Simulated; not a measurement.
# MnFe2Si, PBE: a self-consistent calculation at fixed positions

Program: an electronic-structure code (development build), plane waves with its own PAW datasets. The cell is a slab in vacuum. It was generated, and needn't be a real material.

## Input

Lengths are in Å, energies in eV and positions fractional. Keys for the starting density, mixing and convergence are left out.

```yaml
crystal:
  lattice:
    - [3.964568, 0.0, 0.0]
    - [1.8583, 3.461867, 0.0]
    - [0.0, 0.0, 12.089492]
  atoms:
    - { symbol: Mn, position: [0.081511, 0.121888, 0.104684] }
    - { symbol: Fe, position: [0.444166, 0.450307, 0.164776] }
    - { symbol: Fe, position: [0.809132, 0.781971, 0.035948] }
    - { symbol: Si, position: [0.773054, 0.776148, 0.228887] }
kpoints:
  mp_grid: { grid: [5, 5, 1], shift: [0.0, 0.5, 0.0] }
magnetization:
  spin_polarized: false
scf:
  occupations: { method: fermi_dirac }
  lower_state_search: "off"
hamiltonian:
  pseudopotentials: { kind: paw }
  xc: pbe
basis:
  ecutwfc: 420
```

## Result

- Free energy: -13491.3249 eV per cell, -3372.8312 eV per atom (its zero depends on the PAW datasets)
- Energy extrapolated to zero smearing: -13491.1858 eV per cell
- Valence electrons: 51
- k-points at the start of the run: 13
- Spin: not polarised

Electrons near each atom are the smooth valence density's integral over a sphere (radii in Å: Mn 1.40, Fe 1.40, Si 1.40). The spheres may overlap, only waves up to 11 Å⁻¹ are summed, and the values aren't ionic charges.

| Atom | Electrons |
|---|---|
| Mn 1 | 14.77 |
| Fe 2 | 15.94 |
| Fe 3 | 15.61 |
| Si 4 | 3.36 |

Long-wave Fourier components of the smooth valence density, as its integral over the cell times exp(-iG·r), in electrons:

| h k l | d, Å | Re | Im |
|---|---|---|---|
| 0 0 1 | 12.089 | 35.2 | -29.5 |
| 0 0 2 | 6.045 | 6.70 | -33.1 |
| 0 0 3 | 4.030 | -8.46 | -18.1 |
| 1 0 0 | 3.493 | 2.92 | 3.09 |
| 0 1 0 | 3.462 | -0.98 | 1.80 |
| 1 1 0 | 3.387 | 1.41 | 3.86 |
| 1 0 1 | 3.356 | 3.16 | 7.45 |
| 1 0 -1 | 3.356 | 9.12 | 2.01 |
| 0 1 1 | 3.328 | -1.10 | 8.01 |
| 0 1 -1 | 3.328 | 6.61 | -0.56 |
| 1 1 1 | 3.261 | -0.77 | -4.68 |
| 1 1 -1 | 3.261 | -4.38 | 8.44 |
| 1 0 2 | 3.024 | 7.82 | 7.93 |
| 1 0 -2 | 3.024 | 14.3 | 10.4 |

This state isn't known to be the ground state.
